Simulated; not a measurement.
# Zn2Ge2K, PBE: a self-consistent calculation at fixed positions

Program: an electronic-structure code (development build), plane waves with its own PAW datasets. The cell is a known structure type with other elements put in, at an estimated volume. It was generated, and needn't be a real material.

## Input

Lengths are in Å, energies in eV and positions fractional. Keys for the starting density, mixing and convergence are left out.

```yaml
crystal:
  lattice:
    - [0.0, 4.144422, 0.0]
    - [4.144422, 0.0, 0.0]
    - [2.072211, 2.072211, -5.489884]
  atoms:
    - { symbol: Zn, position: [0.75, 0.25, 0.5] }
    - { symbol: Zn, position: [0.25, 0.75, 0.5] }
    - { symbol: Ge, position: [0.375, 0.375, 0.25] }
    - { symbol: Ge, position: [0.625, 0.625, 0.75] }
    - { symbol: K, position: [0.0, 0.0, 0.0] }
kpoints:
  mp_grid: { grid: [5, 5, 4], shift: [0.0, 0.0, 0.0] }
magnetization:
  spin_polarized: false
scf:
  occupations: { method: fermi_dirac }
  lower_state_search: "off"
hamiltonian:
  pseudopotentials: { kind: paw }
  xc: pbe
basis:
  ecutwfc: 420
```

## Result

- Free energy: -16765.8825 eV per cell, -3353.1765 eV per atom (its zero depends on the PAW datasets)
- Energy extrapolated to zero smearing: -16765.8643 eV per cell
- Valence electrons: 61
- k-points at the start of the run: 33
- Spin: not polarised

Electrons near each atom are the smooth valence density's integral over a sphere (radii in Å: Zn 1.40, Ge 1.40, K 1.40). The spheres may overlap, only waves up to 11 Å⁻¹ are summed, and the values aren't ionic charges.

| Atom | Electrons |
|---|---|
| Zn 1 | 11.52 |
| Zn 2 | 11.52 |
| Ge 3 | 13.11 |
| Ge 4 | 13.11 |
| K 5 | 7.94 |

Long-wave Fourier components of the smooth valence density, as its integral over the cell times exp(-iG·r), in electrons:

| h k l | d, Å | Re | Im |
|---|---|---|---|
| 0 0 1 | 5.490 | -13.9 | 0.00 |
| 0 1 0 | 3.877 | -9.42 | 0.00 |
| 0 1 1 | 3.877 | -9.42 | 0.00 |
| 1 0 0 | 3.877 | -9.42 | 0.00 |
| 1 0 1 | 3.877 | -9.42 | 0.00 |
| 1 1 1 | 2.930 | 7.33 | 0.00 |
| 1 -1 0 | 2.930 | 7.33 | 0.00 |
| 0 0 2 | 2.745 | 2.14 | 0.00 |
| 0 1 2 | 2.743 | 17.6 | 0.00 |
| 0 1 -1 | 2.743 | 17.6 | 0.00 |
| 1 0 2 | 2.743 | 17.6 | 0.00 |
| 1 0 -1 | 2.743 | 17.6 | 0.00 |
| 1 1 0 | 2.585 | 19.7 | 0.00 |
| 1 1 2 | 2.585 | 19.7 | 0.00 |

This state isn't known to be the ground state.
